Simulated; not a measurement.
# La3Au, PBE: a self-consistent calculation at fixed positions

Program: an electronic-structure code (development build), plane waves with its own PAW datasets. The cell is a known structure type with other elements put in, at an estimated volume. It was generated, and needn't be a real material.

## Input

Lengths are in Å, energies in eV and positions fractional. Keys for the starting density, mixing and convergence are left out.

```yaml
crystal:
  lattice:
    - [0.0, 4.03711, 4.03711]
    - [4.03711, 0.0, 4.03711]
    - [4.03711, 4.03711, 0.0]
  atoms:
    - { symbol: La, position: [0.25, 0.25, 0.25] }
    - { symbol: La, position: [0.75, 0.75, 0.75] }
    - { symbol: La, position: [0.5, 0.5, 0.5] }
    - { symbol: Au, position: [0.0, 0.0, 0.0] }
kpoints:
  mp_grid: { grid: [4, 4, 4], shift: [0.0, 0.0, 0.0] }
magnetization:
  spin_polarized: false
scf:
  occupations: { method: fermi_dirac, width: 0.0269 }
  lower_state_search: "off"
hamiltonian:
  pseudopotentials: { kind: paw }
  xc: pbe
basis:
  ecutwfc: 420
```

## Result

- Free energy: -31900.1372 eV per cell, -7975.0343 eV per atom (its zero depends on the PAW datasets)
- Energy extrapolated to zero smearing: -31900.1270 eV per cell
- Valence electrons: 52
- k-points at the start of the run: 8
- Spin: not polarised

Electrons near each atom are the smooth valence density's integral over a sphere (radii in Å: La 1.40, Au 1.40). The spheres may overlap, only waves up to 11 Å⁻¹ are summed, and the values aren't ionic charges.

| Atom | Electrons |
|---|---|
| La 1 | 8.23 |
| La 2 | 8.23 |
| La 3 | 8.34 |
| Au 4 | 17.67 |

Long-wave Fourier components of the smooth valence density, as its integral over the cell times exp(-iG·r), in electrons:

| h k l | d, Å | Re | Im |
|---|---|---|---|
| 0 0 1 | 4.662 | 8.59 | 0.00 |
| 0 1 0 | 4.662 | 8.59 | 0.00 |
| 1 0 0 | 4.662 | 8.59 | 0.00 |
| 1 1 1 | 4.662 | 8.59 | 0.00 |
| 0 1 1 | 4.037 | 8.49 | 0.00 |
| 1 0 1 | 4.037 | 8.49 | 0.00 |
| 1 1 0 | 4.037 | 8.49 | 0.00 |
| 0 1 -1 | 2.855 | 22.0 | 0.00 |
| 1 0 -1 | 2.855 | 22.0 | 0.00 |
| 1 1 2 | 2.855 | 22.0 | 0.00 |
| 1 2 1 | 2.855 | 22.0 | 0.00 |
| 1 -1 0 | 2.855 | 22.0 | 0.00 |
| 2 1 1 | 2.855 | 22.0 | 0.00 |
| 0 1 2 | 2.434 | 6.71 | 0.00 |

This state isn't known to be the ground state.
